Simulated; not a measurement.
# GdMn, a composed functional: a self-consistent calculation at fixed positions

Program: an electronic-structure code (development build), plane waves with its own PAW datasets. The cell is a known structure type with other elements put in, at an estimated volume. It was generated, and needn't be a real material.

## Input

Lengths are in Å, energies in eV and positions fractional. Keys for the starting density, mixing and convergence are left out.

```yaml
crystal:
  lattice:
    - [3.51943706, 0.0, 0.0]
    - [0.0, 3.51943706, 0.0]
    - [0.0, 0.0, 3.51943706]
  atoms:
    - { symbol: Gd, position: [0.5, 0.5, 0.5] }
    - { symbol: Mn, position: [0.0, 0.0, 0.0] }
kpoints:
  mp_grid: { grid: [5, 5, 5], shift: [0.5, 0.5, 0.5] }
magnetization:
  spin_polarized: false
scf:
  occupations: { method: fermi_dirac }
  lower_state_search: "off"
hamiltonian:
  pseudopotentials: { kind: paw }
  xc: { exchange: { rpbe: 0.61, rpw86: 0.39 }, correlation: pbe }
basis:
  ecutwfc: 420
```

## Result

- Free energy: -13266.7259 eV per cell, -6633.3629 eV per atom (its zero depends on the PAW datasets)
- Energy extrapolated to zero smearing: -13266.3784 eV per cell
- Valence electrons: 33
- k-points at the start of the run: 10
- Spin: not polarised

Electrons near each atom are the smooth valence density's integral over a sphere (radii in Å: Gd 1.40, Mn 1.40). The spheres may overlap, only waves up to 11 Å⁻¹ are summed, and the values aren't ionic charges.

| Atom | Electrons |
|---|---|
| Gd 1 | 15.92 |
| Mn 2 | 14.21 |

Long-wave Fourier components of the smooth valence density, as its integral over the cell times exp(-iG·r), in electrons:

| h k l | d, Å | Re | Im |
|---|---|---|---|
| 0 0 1 | 3.519 | -0.51 | 0.00 |
| 0 1 0 | 3.519 | -0.51 | 0.00 |
| 1 0 0 | 3.519 | -0.51 | 0.00 |
| 0 1 1 | 2.489 | 17.8 | 0.00 |
| 0 1 -1 | 2.489 | 17.8 | 0.00 |
| 1 0 1 | 2.489 | 17.8 | 0.00 |
| 1 0 -1 | 2.489 | 17.8 | 0.00 |
| 1 1 0 | 2.489 | 17.8 | 0.00 |
| 1 -1 0 | 2.489 | 17.8 | 0.00 |
| 1 1 1 | 2.032 | 0.81 | 0.00 |
| 1 1 -1 | 2.032 | 0.81 | 0.00 |
| 1 -1 1 | 2.032 | 0.81 | 0.00 |
| 1 -1 -1 | 2.032 | 0.81 | 0.00 |
| 0 0 2 | 1.760 | 11.7 | 0.00 |

This state isn't known to be the ground state.
